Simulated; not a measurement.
# AgO2Fe, a composed functional: a self-consistent calculation at fixed positions

Program: an electronic-structure code (development build), plane waves with its own PAW datasets. The cell matches entry 4331398 of the Crystallography Open Database, at 1.040 times its volume per atom.

## Input

Lengths are in Å, energies in eV and positions fractional. Keys for the starting density, mixing and convergence are left out.

```yaml
crystal:
  lattice:
    - [1.53977432, 0.88898648, 6.27914404]
    - [-1.53977432, 0.88898648, 6.27914404]
    - [0.0, -1.77798309, 6.27914404]
  atoms:
    - { symbol: Ag, position: [0.0, 0.0, 0.0] }
    - { symbol: O, position: [0.1112, 0.1112, 0.1112] }
    - { symbol: O, position: [0.8888, 0.8888, 0.8888] }
    - { symbol: Fe, position: [0.5, 0.5, 0.5], spin: 4.0 }
kpoints:
  mp_grid: { grid: [7, 7, 7], shift: [0, 0, 0] }
magnetization:
  spin_polarized: true
scf:
  occupations: { method: fermi_dirac }
hamiltonian:
  pseudopotentials: { kind: paw }
  xc:
    exchange: pbe
    correlation: pbe
    exx: { coeff: 0.482, omega: 0.191 }
basis:
  ecutwfc: 420
```

## Result

- Free energy: -13209.8760 eV per cell, -3302.4690 eV per atom (its zero depends on the PAW datasets)
- Energy extrapolated to zero smearing: -13209.8760 eV per cell
- Valence electrons: 47
- k-points at the start of the run: 44
- Spin: collinear
- Total spin moment of the cell: about 5.0 μB

Electrons near each atom are the smooth valence density's integral over a sphere (radii in Å: Ag 1.40, O 0.95, Fe 1.40). The spheres may overlap, only waves up to 11 Å⁻¹ are summed, and the values aren't ionic charges. The spin moments are the program's own, from other spheres that don't overlap.

| Atom | Electrons | Spin moment, μB |
|---|---|---|
| Ag 1 | 18.13 | 0.01 |
| O 2 | 5.78 | 0.25 |
| O 3 | 5.78 | 0.25 |
| Fe 4 | 15.42 | 4.25 |

Long-wave Fourier components of the smooth valence density, as its integral over the cell times exp(-iG·r), in electrons:

| h k l | d, Å | Re | Im |
|---|---|---|---|
| 1 1 1 | 6.279 | -2.99 | 0.00 |
| 2 2 2 | 3.140 | 19.8 | 0.00 |
| 0 0 1 | 2.641 | 7.53 | 0.00 |
| 0 1 0 | 2.641 | 7.53 | 0.00 |
| 1 0 0 | 2.641 | 7.53 | 0.00 |
| 1 1 0 | 2.566 | 22.6 | 0.00 |
| 0 1 1 | 2.566 | 22.6 | 0.00 |
| 1 0 1 | 2.566 | 22.6 | 0.00 |
| 1 1 2 | 2.321 | 12.7 | 0.00 |
| 1 2 1 | 2.321 | 12.7 | 0.00 |
| 2 1 1 | 2.321 | 12.7 | 0.00 |
| 2 2 1 | 2.177 | -5.89 | 0.00 |
| 2 1 2 | 2.177 | -5.89 | 0.00 |
| 1 2 2 | 2.177 | -5.89 | 0.00 |

This state isn't known to be the ground state.
